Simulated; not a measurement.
# Ca2Cl2Se6, ωPBEh: a self-consistent calculation at fixed positions

Program: an electronic-structure code (development build), plane waves with its own PAW datasets. The cell is a known structure type with other elements put in, at an estimated volume. It was generated, and needn't be a real material.

## Input

Lengths are in Å, energies in eV and positions fractional. Keys for the starting density, mixing and convergence are left out.

```yaml
crystal:
  lattice:
    - [5.34887, 0.0, 0.0]
    - [0.0, 6.432507, 0.0]
    - [2.536416, 0.0, 7.639919]
  atoms:
    - { symbol: Ca, position: [0.6469, 0.25, 0.7086] }
    - { symbol: Ca, position: [0.3531, 0.75, 0.2914] }
    - { symbol: Cl, position: [0.9465, 0.25, 0.1745] }
    - { symbol: Cl, position: [0.0535, 0.75, 0.8255] }
    - { symbol: Se, position: [0.2844, 0.25, 0.1165] }
    - { symbol: Se, position: [0.7156, 0.75, 0.8835] }
    - { symbol: Se, position: [0.8399, 0.4639, 0.3057] }
    - { symbol: Se, position: [0.1601, 0.9639, 0.6943] }
    - { symbol: Se, position: [0.1601, 0.5361, 0.6943] }
    - { symbol: Se, position: [0.8399, 0.0361, 0.3057] }
kpoints:
  mp_grid: { grid: [2, 2, 1], shift: [0, 0, 0] }
magnetization:
  spin_polarized: false
scf:
  occupations: { method: fermi_dirac }
hamiltonian:
  pseudopotentials: { kind: paw }
  xc: wpbeh
basis:
  ecutwfc: 420
```

## Result

The hybrid ran on the mesh above. Its free energy and density were then corrected to a 4×3×3 mesh, by adding the change that a PBE run showed between the two meshes.

- Free energy: -38593.0643 eV per cell, -3859.3064 eV per atom (its zero depends on the PAW datasets)
- Valence electrons: 130
- k-points at the start of the run: 4
- Spin: not polarised

Electrons near each atom are the smooth valence density's integral over a sphere (radii in Å: Ca 1.40, Cl 1.28, Se 1.40). The spheres may overlap, only waves up to 11 Å⁻¹ are summed, and the values aren't ionic charges.

| Atom | Electrons |
|---|---|
| Ca 1 | 8.25 |
| Ca 2 | 8.25 |
| Cl 3 | 9.04 |
| Cl 4 | 9.04 |
| Se 5 | 16.07 |
| Se 6 | 16.07 |
| Se 7 | 16.10 |
| Se 8 | 16.10 |
| Se 9 | 16.10 |
| Se 10 | 16.10 |

Long-wave Fourier components of the smooth valence density, as its integral over the cell times exp(-iG·r), in electrons:

| h k l | d, Å | Re | Im |
|---|---|---|---|
| 0 0 1 | 7.640 | 2.82 | 0.00 |
| 1 0 0 | 5.076 | 24.4 | 0.00 |
| 1 0 1 | 5.020 | 9.55 | 0.00 |
| 0 1 1 | 4.921 | -24.5 | 0.00 |
| 0 1 -1 | 4.921 | 24.5 | 0.00 |
| 1 1 0 | 3.985 | -1.61 | 0.00 |
| 1 -1 0 | 3.985 | 1.61 | 0.00 |
| 1 1 1 | 3.957 | -40.4 | 0.00 |
| 1 -1 1 | 3.957 | 40.4 | 0.00 |
| 0 0 2 | 3.820 | -51.8 | 0.00 |
| 1 0 -1 | 3.722 | -22.8 | 0.00 |
| 1 0 2 | 3.655 | -61.2 | 0.00 |
| 0 1 2 | 3.284 | -27.9 | 0.00 |
| 0 1 -2 | 3.284 | 27.9 | 0.00 |

This state isn't known to be the ground state.
